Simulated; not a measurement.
# YB12, a composed functional: a self-consistent calculation at fixed positions

Program: an electronic-structure code (development build), plane waves with its own PAW datasets. The cell matches entry 2310102 of the Crystallography Open Database, at 0.989 times its volume per atom.

## Input

Lengths are in Å, energies in eV and positions fractional. Keys for the starting density, mixing and convergence are left out.

```yaml
crystal:
  lattice:
    - [0.0, 3.735799, 3.735799]
    - [3.735799, 0.0, 3.735799]
    - [3.735799, 3.735799, 0.0]
  atoms:
    - { symbol: "Y", position: [0.0, 0.0, 0.0] }
    - { symbol: B, position: [0.8412, 0.5, 0.5] }
    - { symbol: B, position: [0.8412, 0.5, 0.1588] }
    - { symbol: B, position: [0.5, 0.8412, 0.1588] }
    - { symbol: B, position: [0.5, 0.8412, 0.5] }
    - { symbol: B, position: [0.1588, 0.5, 0.5] }
    - { symbol: B, position: [0.5, 0.1588, 0.5] }
    - { symbol: B, position: [0.5, 0.1588, 0.8412] }
    - { symbol: B, position: [0.1588, 0.5, 0.8412] }
    - { symbol: B, position: [0.1588, 0.8412, 0.5] }
    - { symbol: B, position: [0.5, 0.5, 0.8412] }
    - { symbol: B, position: [0.5, 0.5, 0.1588] }
    - { symbol: B, position: [0.8412, 0.1588, 0.5] }
kpoints:
  mp_grid: { grid: [4, 4, 4], shift: [0.0, 0.0, 0.0] }
magnetization:
  spin_polarized: false
scf:
  occupations: { method: gaussian, width: 0.0378 }
  lower_state_search: "off"
hamiltonian:
  pseudopotentials: { kind: paw }
  xc: { exchange: r2scan, correlation: pbesol }
basis:
  ecutwfc: 500
```

## Result

- Free energy: -5756.7614 eV per cell, -442.8278 eV per atom (its zero depends on the PAW datasets)
- Energy extrapolated to zero smearing: -5756.7556 eV per cell
- Valence electrons: 47
- k-points at the start of the run: 8
- Spin: not polarised

Electrons near each atom are the smooth valence density's integral over a sphere (radii in Å: Y 1.40, B 1.15). The spheres may overlap, only waves up to 11 Å⁻¹ are summed, and the values aren't ionic charges.

| Atom | Electrons |
|---|---|
| Y 1 | 9.02 |
| B 2 | 3.47 |
| B 3 | 3.47 |
| B 4 | 3.47 |
| B 5 | 3.47 |
| B 6 | 3.47 |
| B 7 | 3.47 |
| B 8 | 3.47 |
| B 9 | 3.47 |
| B 10 | 3.47 |
| B 11 | 3.47 |
| B 12 | 3.47 |
| B 13 | 3.47 |

Long-wave Fourier components of the smooth valence density, as its integral over the cell times exp(-iG·r), in electrons:

| h k l | d, Å | Re | Im |
|---|---|---|---|
| 0 0 1 | 4.314 | 1.65 | 0.00 |
| 0 1 0 | 4.314 | 1.65 | 0.00 |
| 1 0 0 | 4.314 | 1.65 | 0.00 |
| 1 1 1 | 4.314 | 1.65 | 0.00 |
| 0 1 1 | 3.736 | 5.79 | 0.00 |
| 1 0 1 | 3.736 | 5.79 | 0.00 |
| 1 1 0 | 3.736 | 5.79 | 0.00 |
| 0 1 -1 | 2.642 | 0.78 | 0.00 |
| 1 0 -1 | 2.642 | 0.78 | 0.00 |
| 1 1 2 | 2.642 | 0.78 | 0.00 |
| 1 2 1 | 2.642 | 0.78 | 0.00 |
| 1 -1 0 | 2.642 | 0.78 | 0.00 |
| 2 1 1 | 2.642 | 0.78 | 0.00 |
| 0 1 2 | 2.253 | 5.82 | 0.00 |

This state isn't known to be the ground state.
